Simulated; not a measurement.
# Os4U2, PBE +U: a self-consistent calculation at fixed positions

Program: an electronic-structure code (development build), plane waves with its own PAW datasets. The cell matches entry 1541227 of the Crystallography Open Database, at 1.042 times its volume per atom.

## Input

Lengths are in Å, energies in eV and positions fractional. Keys for the starting density, mixing and convergence are left out.

```yaml
crystal:
  lattice:
    - [0.0, 3.80899638, 3.80899638]
    - [3.80899638, 0.0, 3.80899638]
    - [3.80899638, 3.80899638, 0.0]
  atoms:
    - { symbol: Os, position: [0.625, 0.625, 0.625], spin: 2.0 }
    - { symbol: Os, position: [0.125, 0.625, 0.625], spin: 2.0 }
    - { symbol: Os, position: [0.625, 0.625, 0.125], spin: 2.0 }
    - { symbol: Os, position: [0.625, 0.125, 0.625], spin: 2.0 }
    - { symbol: U, position: [0.0, 0.0, 0.0], spin: 2.0 }
    - { symbol: U, position: [0.25, 0.25, 0.25], spin: 2.0 }
kpoints:
  mp_grid: { grid: [4, 4, 4], shift: [0.0, 0.0, 0.0] }
magnetization:
  spin_polarized: true
scf:
  occupations: { method: cold, width: 0.0707 }
hamiltonian:
  pseudopotentials: { kind: paw }
  xc: pbe
  hubbard:
    projectors: all-electron-ortho-atomic
    sites: [{ species: U, l: f, u_eff: 5.29 }]
basis:
  ecutwfc: 420
```

## Result

- Free energy: -73714.2356 eV per cell, -12285.7059 eV per atom (its zero depends on the PAW datasets)
- Energy extrapolated to zero smearing: -73714.2343 eV per cell
- Valence electrons: 92
- k-points at the start of the run: 36 (the crystal's symmetry wasn't imposed)
- Spin: collinear
- Total spin moment of the cell: about 4.1 μB

Electrons near each atom are the smooth valence density's integral over a sphere (radii in Å: Os 1.40, U 1.40). The spheres may overlap, only waves up to 11 Å⁻¹ are summed, and the values aren't ionic charges. The spin moments are the program's own, from other spheres that don't overlap.

| Atom | Electrons | Spin moment, μB |
|---|---|---|
| Os 1 | 15.02 | -0.09 |
| Os 2 | 15.02 | -0.10 |
| Os 3 | 15.03 | -0.07 |
| Os 4 | 15.03 | -0.07 |
| U 5 | 10.91 | 2.03 |
| U 6 | 10.91 | 2.03 |

Long-wave Fourier components of the smooth valence density, as the integral over the cell of the density times exp(-iG·r), in electrons:

| h k l | d, Å | Re | Im |
|---|---|---|---|
| 0 0 1 | 4.398 | -8.44 | 8.44 |
| 0 1 0 | 4.398 | -8.44 | 8.44 |
| 1 0 0 | 4.398 | -8.43 | 8.44 |
| 1 1 1 | 4.398 | -8.44 | -8.43 |
| 1 2 1 | 2.693 | 8.68 | 0.01 |
| 2 1 1 | 2.693 | 8.71 | 0.01 |
| 0 1 -1 | 2.693 | 8.67 | 0.00 |
| 1 0 -1 | 2.693 | 8.68 | 0.01 |
| 1 1 2 | 2.693 | 8.68 | 0.01 |
| 1 -1 0 | 2.693 | 8.68 | 0.01 |
| 1 2 2 | 2.297 | 12.2 | -12.2 |
| 2 1 2 | 2.297 | 12.1 | -12.2 |
| 0 1 2 | 2.297 | 12.1 | 12.1 |
| 0 2 1 | 2.297 | 12.1 | 12.1 |

This state isn't known to be the ground state. An open f shell has many self-consistent states, and a run often ends in a higher one.
